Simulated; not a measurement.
# Pd2F4, r2SCAN +U with spin-orbit coupling: a self-consistent calculation at fixed positions

Program: an electronic-structure code (development build), plane waves with its own PAW datasets. The cell is a known structure type with other elements put in, at an estimated volume. It was generated, and needn't be a real material.

## Input

Lengths are in Å, energies in eV and positions fractional. Keys for the starting density, mixing and convergence are left out.

```yaml
crystal:
  lattice:
    - [5.13597054, 0.0, 0.0]
    - [0.0, 5.13597054, 0.0]
    - [0.0, 0.0, 3.37613885]
  atoms:
    - { symbol: Pd, position: [0.0, 0.0, 0.0] }
    - { symbol: Pd, position: [0.5, 0.5, 0.5] }
    - { symbol: F, position: [0.304, 0.304, 0.0] }
    - { symbol: F, position: [0.696, 0.696, 0.0] }
    - { symbol: F, position: [0.804, 0.196, 0.5] }
    - { symbol: F, position: [0.196, 0.804, 0.5] }
kpoints:
  mp_grid: { grid: [4, 4, 5], shift: [0.5, 0.5, 0.5] }
magnetization:
  noncollinear: true
  spin_orbit: true
scf:
  occupations: { method: fermi_dirac, width: 0.0145 }
hamiltonian:
  pseudopotentials: { kind: paw_fr }
  xc: r2scan
  hubbard:
    projectors: all-electron-ortho-atomic
    sites: [{ species: Pd, l: d, u_eff: 3.66 }]
basis:
  ecutwfc: 500
```

## Result

- Free energy: -17188.3308 eV per cell, -2864.7218 eV per atom (its zero depends on the PAW datasets)
- Energy extrapolated to zero smearing: -17188.3308 eV per cell
- Valence electrons: 64
- k-points at the start of the run: 9
- Spin: spinor wavefunctions, with every site's spin moment under 0.01 μB

Electrons near each atom are the smooth valence density's integral over a sphere (radii in Å: Pd 1.40, F 0.96). The spheres may overlap, only waves up to 11 Å⁻¹ are summed, and the values aren't ionic charges.

| Atom | Electrons |
|---|---|
| Pd 1 | 16.82 |
| Pd 2 | 16.82 |
| F 3 | 6.68 |
| F 4 | 6.68 |
| F 5 | 6.68 |
| F 6 | 6.68 |

Eigenvalues of the Hubbard occupation matrices (spin and orbital together):

- Pd 1 4d: 0.29 0.29 0.96 0.96 0.99 0.99 0.99 0.99 0.99 0.99
- Pd 2 4d: 0.29 0.29 0.96 0.96 0.99 0.99 0.99 0.99 0.99 0.99

Long-wave Fourier components of the smooth valence density, as its integral over the cell times exp(-iG·r), in electrons:

| h k l | d, Å | Re | Im |
|---|---|---|---|
| 1 1 0 | 3.632 | 28.5 | 0.00 |
| 1 -1 0 | 3.632 | 28.5 | 0.00 |
| 0 1 1 | 2.821 | 14.9 | 0.00 |
| 0 1 -1 | 2.821 | 14.9 | 0.00 |
| 1 0 1 | 2.821 | 14.9 | 0.00 |
| 1 0 -1 | 2.821 | 14.9 | 0.00 |
| 0 2 0 | 2.568 | 4.76 | 0.00 |
| 2 0 0 | 2.568 | 4.76 | 0.00 |
| 1 1 1 | 2.473 | -17.1 | 0.00 |
| 1 1 -1 | 2.473 | -17.1 | 0.00 |
| 1 -1 1 | 2.473 | 17.1 | 0.00 |
| 1 -1 -1 | 2.473 | 17.1 | 0.00 |
| 1 2 0 | 2.297 | 10.8 | 0.00 |
| 1 -2 0 | 2.297 | -10.8 | 0.00 |

A later search on this cell and these settings reached a state 445 meV per atom lower, so the state above isn't the ground state.
